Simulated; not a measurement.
# Ba2F2Zn2Sb2, PBE: a self-consistent calculation at fixed positions

Program: an electronic-structure code (development build), plane waves with its own PAW datasets. The cell matches entry 7203813 of the Crystallography Open Database, at 1.006 times its volume per atom.

## Input

Lengths are in Å, energies in eV and positions fractional. Keys for the starting density, mixing and convergence are left out.

```yaml
crystal:
  lattice:
    - [4.447274, 0.0, 0.0]
    - [0.0, 4.447274, 0.0]
    - [0.0, 0.0, 9.798571]
  atoms:
    - { symbol: Ba, position: [0.75, 0.75, 0.35079] }
    - { symbol: Ba, position: [0.25, 0.25, 0.64921] }
    - { symbol: F, position: [0.25, 0.75, 0.5] }
    - { symbol: F, position: [0.75, 0.25, 0.5] }
    - { symbol: Zn, position: [0.25, 0.75, 0.0] }
    - { symbol: Zn, position: [0.75, 0.25, 0.0] }
    - { symbol: Sb, position: [0.25, 0.25, 0.16604] }
    - { symbol: Sb, position: [0.75, 0.75, 0.83396] }
kpoints:
  mp_grid: { grid: [4, 4, 2], shift: [0.0, 0.0, 0.5] }
magnetization:
  spin_polarized: false
scf:
  occupations: { method: fermi_dirac }
  lower_state_search: "off"
hamiltonian:
  pseudopotentials: { kind: paw }
  xc: pbe
basis:
  ecutwfc: 420
```

## Result

- Free energy: -33131.6852 eV per cell, -4141.4607 eV per atom (its zero depends on the PAW datasets)
- Energy extrapolated to zero smearing: -33131.6700 eV per cell
- Valence electrons: 88
- k-points at the start of the run: 6
- Spin: not polarised

Electrons near each atom are the smooth valence density's integral over a sphere (radii in Å: Ba 1.40, F 0.96, Zn 1.40, Sb 1.40). The spheres may overlap, only waves up to 11 Å⁻¹ are summed, and the values aren't ionic charges.

| Atom | Electrons |
|---|---|
| Ba 1 | 7.35 |
| Ba 2 | 7.35 |
| F 3 | 6.70 |
| F 4 | 6.70 |
| Zn 5 | 11.19 |
| Zn 6 | 11.19 |
| Sb 7 | 13.22 |
| Sb 8 | 13.22 |

Long-wave Fourier components of the smooth valence density, as its integral over the cell times exp(-iG·r), in electrons:

| h k l | d, Å | Re | Im |
|---|---|---|---|
| 0 0 1 | 9.799 | 13.1 | 0.00 |
| 0 0 2 | 4.899 | 17.7 | 0.00 |
| 0 1 1 | 4.050 | -10.6 | 0.00 |
| 0 1 -1 | 4.050 | 10.6 | 0.00 |
| 1 0 1 | 4.050 | -10.6 | 0.00 |
| 1 0 -1 | 4.050 | 10.6 | 0.00 |
| 0 1 2 | 3.293 | -24.3 | 0.00 |
| 0 1 -2 | 3.293 | 24.3 | 0.00 |
| 1 0 2 | 3.293 | -24.3 | 0.00 |
| 1 0 -2 | 3.293 | 24.3 | 0.00 |
| 0 0 3 | 3.266 | -5.47 | 0.00 |
| 1 1 0 | 3.145 | 2.66 | 0.00 |
| 1 -1 0 | 3.145 | -2.66 | 0.00 |
| 1 1 1 | 2.994 | 0.90 | 0.00 |

This state isn't known to be the ground state.
